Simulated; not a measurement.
# KBr, r2SCAN: a self-consistent calculation at fixed positions

Program: an electronic-structure code (development build), plane waves with its own PAW datasets. The cell is a known structure type with other elements put in, then strained and with its atoms displaced. It was generated, and needn't be a real material.

## Input

Lengths are in Å, energies in eV and positions fractional. Keys for the starting density, mixing and convergence are left out.

```yaml
crystal:
  lattice:
    - [-0.017678, 3.305934, 3.294053]
    - [3.320193, -0.055841, 3.332217]
    - [3.335999, 3.359903, -0.071647]
  atoms:
    - { symbol: K, position: [0.938372, 0.994095, 0.075967] }
    - { symbol: Br, position: [0.476543, 0.461918, 0.538709] }
kpoints:
  mp_grid: { grid: [5, 5, 5], shift: [0.0, 0.0, 0.5] }
magnetization:
  spin_polarized: false
scf:
  occupations: { method: methfessel_paxton, width: 0.249 }
  lower_state_search: "off"
hamiltonian:
  pseudopotentials: { kind: paw }
  xc: r2scan
basis:
  ecutwfc: 500
```

## Result

- Free energy: -4339.2728 eV per cell, -2169.6364 eV per atom (its zero depends on the PAW datasets)
- Energy extrapolated to zero smearing: -4339.2728 eV per cell
- Valence electrons: 16
- k-points at the start of the run: 63
- Spin: not polarised

Electrons near each atom are the smooth valence density's integral over a sphere (radii in Å: K 1.40, Br 1.40). The spheres may overlap, only waves up to 11 Å⁻¹ are summed, and the values aren't ionic charges.

| Atom | Electrons |
|---|---|
| K 1 | 7.82 |
| Br 2 | 6.12 |

Long-wave Fourier components of the smooth valence density, as its integral over the cell times exp(-iG·r), in electrons:

| h k l | d, Å | Re | Im |
|---|---|---|---|
| 0 0 1 | 3.921 | 1.27 | -1.79 |
| 0 1 0 | 3.896 | 1.96 | -0.79 |
| 1 0 0 | 3.838 | 1.46 | 1.68 |
| 1 1 1 | 3.811 | 1.91 | -0.92 |
| 1 0 1 | 3.360 | 9.03 | -0.84 |
| 1 1 0 | 3.348 | 8.29 | 3.60 |
| 0 1 1 | 3.337 | 8.48 | -2.35 |
| 0 1 -1 | 2.411 | 4.93 | 2.72 |
| 1 0 -1 | 2.375 | 3.98 | 3.56 |
| 1 -1 0 | 2.368 | 5.19 | 1.18 |
| 1 1 2 | 2.366 | 4.89 | -2.11 |
| 1 2 1 | 2.352 | 5.24 | 0.51 |
| 2 1 1 | 2.333 | 5.01 | 1.67 |
| 1 0 2 | 2.044 | 1.83 | -1.39 |

This state isn't known to be the ground state.
